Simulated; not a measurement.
# Zr2Ag2O4, PBE: a self-consistent calculation at fixed positions

Program: an electronic-structure code (development build), plane waves with its own PAW datasets. The cell is a known structure type with other elements put in, then strained and with its atoms displaced. It was generated, and needn't be a real material.

## Input

Lengths are in Å, energies in eV and positions fractional. Keys for the starting density, mixing and convergence are left out.

```yaml
crystal:
  lattice:
    - [3.420722, 0.025327, 0.034135]
    - [-1.688427, 2.853438, 0.057709]
    - [0.120741, 0.305411, 12.158367]
  atoms:
    - { symbol: Zr, position: [0.031442, 0.01183, 0.005535] }
    - { symbol: Zr, position: [0.964825, 0.013416, 0.504912] }
    - { symbol: Ag, position: [0.34639, 0.673233, 0.251252] }
    - { symbol: Ag, position: [0.690136, 0.339343, 0.741032] }
    - { symbol: O, position: [0.345883, 0.67433, 0.091293] }
    - { symbol: O, position: [0.632262, 0.286262, 0.593559] }
    - { symbol: O, position: [0.324623, 0.643661, 0.424426] }
    - { symbol: O, position: [0.660353, 0.374486, 0.918461] }
kpoints:
  mp_grid: { grid: [6, 6, 2], shift: [0.5, 0.0, 0.0] }
magnetization:
  spin_polarized: false
scf:
  occupations: { method: fermi_dirac }
  lower_state_search: "off"
hamiltonian:
  pseudopotentials: { kind: paw }
  xc: pbe
basis:
  ecutwfc: 420
```

## Result

- Free energy: -25822.4272 eV per cell, -3227.8034 eV per atom (its zero depends on the PAW datasets)
- Energy extrapolated to zero smearing: -25822.3352 eV per cell
- Valence electrons: 86
- k-points at the start of the run: 36
- Spin: not polarised

Electrons near each atom are the smooth valence density's integral over a sphere (radii in Å: Zr 1.40, Ag 1.40, O 0.95). The spheres may overlap, only waves up to 11 Å⁻¹ are summed, and the values aren't ionic charges.

| Atom | Electrons |
|---|---|
| Zr 1 | 10.19 |
| Zr 2 | 10.31 |
| Ag 3 | 18.23 |
| Ag 4 | 18.42 |
| O 5 | 5.77 |
| O 6 | 5.84 |
| O 7 | 5.76 |
| O 8 | 5.71 |

Long-wave Fourier components of the smooth valence density, as its integral over the cell times exp(-iG·r), in electrons:

| h k l | d, Å | Re | Im |
|---|---|---|---|
| 0 0 1 | 12.145 | -1.24 | 0.18 |
| 0 0 2 | 6.072 | -3.93 | -3.82 |
| 0 0 3 | 4.048 | 2.50 | 0.18 |
| 0 0 4 | 3.036 | 27.7 | 2.55 |
| 1 0 0 | 2.955 | -10.2 | 0.88 |
| 1 -1 0 | 2.918 | -9.34 | 1.98 |
| 1 0 1 | 2.900 | -28.5 | -0.02 |
| 0 1 0 | 2.863 | -9.75 | -0.43 |
| 1 -1 -1 | 2.843 | -26.5 | -1.45 |
| 1 0 -1 | 2.843 | 28.9 | -3.80 |
| 1 -1 1 | 2.831 | 29.9 | -4.33 |
| 0 1 1 | 2.819 | 27.5 | 1.04 |
| 0 1 -1 | 2.756 | -28.4 | 2.12 |
| 1 0 2 | 2.703 | 17.7 | -0.63 |

This state isn't known to be the ground state.
